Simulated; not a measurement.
# Cd3Ge2S8Rb2, r2SCAN: a self-consistent calculation at fixed positions

Program: an electronic-structure code (development build), plane waves with its own PAW datasets. The cell is a known structure type with other elements put in, at an estimated volume. It was generated, and needn't be a real material.

## Input

Lengths are in Å, energies in eV and positions fractional. Keys for the starting density, mixing and convergence are left out.

```yaml
crystal:
  lattice:
    - [4.804175, 4.186304, 0.0]
    - [4.804175, -4.186304, 0.0]
    - [0.782353, 0.0, -9.645773]
  atoms:
    - { symbol: Cd, position: [0.63938, 0.36062, 0.5] }
    - { symbol: Cd, position: [0.15704, 0.84296, 0.5] }
    - { symbol: Cd, position: [0.47977, 0.52023, 0.0] }
    - { symbol: Ge, position: [0.10308, 0.42846, 0.27003] }
    - { symbol: Ge, position: [0.57154, 0.89692, 0.72997] }
    - { symbol: S, position: [0.226, 0.2706, 0.4598] }
    - { symbol: S, position: [0.7294, 0.774, 0.5402] }
    - { symbol: S, position: [0.248, 0.2766, 0.0777] }
    - { symbol: S, position: [0.7234, 0.752, 0.9223] }
    - { symbol: S, position: [0.7606, 0.3964, 0.2591] }
    - { symbol: S, position: [0.6036, 0.2394, 0.7409] }
    - { symbol: S, position: [0.1622, 0.7646, 0.2555] }
    - { symbol: S, position: [0.2354, 0.8378, 0.7445] }
    - { symbol: Rb, position: [0.6326, 0.936, 0.2286] }
    - { symbol: Rb, position: [0.064, 0.3674, 0.7714] }
kpoints:
  mp_grid: { grid: [3, 3, 2], shift: [0.0, 0.0, 0.5] }
magnetization:
  spin_polarized: false
scf:
  occupations: { method: cold, width: 0.01 }
  lower_state_search: "off"
hamiltonian:
  pseudopotentials: { kind: paw }
  xc: r2scan
basis:
  ecutwfc: 500
```

## Result

- Free energy: -47225.0512 eV per cell, -3148.3367 eV per atom (its zero depends on the PAW datasets)
- Energy extrapolated to zero smearing: -47225.0512 eV per cell
- Valence electrons: 154
- k-points at the start of the run: 6
- Spin: not polarised

Electrons near each atom are the smooth valence density's integral over a sphere (radii in Å: Cd 1.40, Ge 1.40, S 1.32, Rb 1.40). The spheres may overlap, only waves up to 11 Å⁻¹ are summed, and the values aren't ionic charges.

| Atom | Electrons |
|---|---|
| Cd 1 | 18.72 |
| Cd 2 | 18.71 |
| Cd 3 | 18.77 |
| Ge 4 | 13.41 |
| Ge 5 | 13.41 |
| S 6 | 5.39 |
| S 7 | 5.39 |
| S 8 | 5.41 |
| S 9 | 5.41 |
| S 10 | 5.41 |
| S 11 | 5.41 |
| S 12 | 5.38 |
| S 13 | 5.38 |
| Rb 14 | 7.49 |
| Rb 15 | 7.49 |

Long-wave Fourier components of the smooth valence density, as its integral over the cell times exp(-iG·r), in electrons:

| h k l | d, Å | Re | Im |
|---|---|---|---|
| 0 0 1 | 9.646 | -22.1 | 0.00 |
| 0 1 0 | 6.303 | -20.1 | 4.34 |
| 1 0 0 | 6.303 | -20.1 | -4.34 |
| 0 1 1 | 5.410 | -24.8 | 17.1 |
| 1 0 1 | 5.410 | -24.8 | -17.1 |
| 0 1 -1 | 5.152 | -6.71 | -15.5 |
| 1 0 -1 | 5.152 | -6.71 | 15.5 |
| 0 0 2 | 4.823 | 10.4 | 0.00 |
| 1 1 0 | 4.788 | 10.9 | 0.00 |
| 1 1 1 | 4.434 | -7.90 | 0.00 |
| 1 -1 0 | 4.186 | -3.76 | -2.69 |
| 1 1 -1 | 4.157 | -20.9 | 0.00 |
| 0 1 2 | 3.933 | -15.2 | -5.22 |
| 1 0 2 | 3.933 | -15.2 | 5.22 |

This state isn't known to be the ground state.
